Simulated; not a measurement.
# Hg4Nd2, r2SCAN +U: a self-consistent calculation at fixed positions

Program: an electronic-structure code (development build), plane waves with its own PAW datasets. The cell matches entry 1523874 of the Crystallography Open Database, at 1.045 times its volume per atom.

## Input

Lengths are in Å, energies in eV and positions fractional. Keys for the starting density, mixing and convergence are left out.

```yaml
crystal:
  lattice:
    - [2.48859429, 4.31037319, 0.0]
    - [-2.48859429, 4.31037319, 3.5725334]
    - [4.97718858, 0.0, 3.5725334]
  atoms:
    - { symbol: Hg, position: [0.27, 0.3967, 0.0633] }
    - { symbol: Hg, position: [0.77, 0.8967, 0.5633] }
    - { symbol: Hg, position: [0.23, 0.1033, 0.4367] }
    - { symbol: Hg, position: [0.73, 0.6033, 0.9367] }
    - { symbol: Nd, position: [0.0, 0.0, 0.0] }
    - { symbol: Nd, position: [0.5, 0.5, 0.5] }
kpoints:
  mp_grid: { grid: [5, 3, 3], shift: [0.0, 0.5, 0.5] }
magnetization:
  spin_polarized: true
scf:
  occupations: { method: fermi_dirac }
hamiltonian:
  pseudopotentials: { kind: paw }
  xc: r2scan
  hubbard: { projectors: atomic, sites: [{ species: Nd, l: f, u_eff: 6.03 }] }
basis:
  ecutwfc: 500
```

## Result

- Free energy: -70004.0865 eV per cell, -11667.3477 eV per atom (its zero depends on the PAW datasets)
- Energy extrapolated to zero smearing: -70004.0236 eV per cell
- Valence electrons: 108
- k-points at the start of the run: 23
- Spin: collinear
- Total spin moment of the cell: about 7.2 μB

Electrons near each atom are the smooth valence density's integral over a sphere (radii in Å: Hg 1.40, Nd 1.40). The spheres may overlap, only waves up to 11 Å⁻¹ are summed, and the values aren't ionic charges. The spin moments are the program's own, from other spheres that don't overlap.

| Atom | Electrons | Spin moment, μB |
|---|---|---|
| Hg 1 | 18.69 | 0.01 |
| Hg 2 | 18.69 | 0.01 |
| Hg 3 | 18.69 | 0.01 |
| Hg 4 | 18.69 | 0.01 |
| Nd 5 | 11.39 | 3.29 |
| Nd 6 | 11.39 | 3.29 |

Long-wave Fourier components of the smooth valence density, as the integral over the cell of the density times exp(-iG·r), in electrons:

| h k l | d, Å | Re | Im |
|---|---|---|---|
| 1 0 1 | 4.310 | -13.1 | 0.00 |
| 1 1 0 | 4.310 | -13.1 | 0.00 |
| 0 1 -1 | 4.310 | -13.1 | 0.00 |
| 0 1 1 | 3.572 | -39.6 | 0.00 |
| 1 0 -1 | 2.751 | 23.8 | 0.00 |
| 1 1 2 | 2.751 | 23.8 | 0.00 |
| 1 2 1 | 2.751 | 43.7 | 0.00 |
| 1 -1 0 | 2.751 | 43.8 | 0.00 |
| 0 0 2 | 2.751 | 43.8 | 0.00 |
| 0 2 0 | 2.751 | 23.8 | 0.00 |
| 2 1 1 | 2.489 | 51.3 | 0.00 |
| 1 2 -1 | 2.489 | 51.3 | 0.00 |
| 1 -1 2 | 2.489 | 51.3 | 0.00 |
| 2 0 2 | 2.155 | -9.70 | 0.00 |

This state isn't known to be the ground state. An open f shell has many self-consistent states, and a run often ends in a higher one.
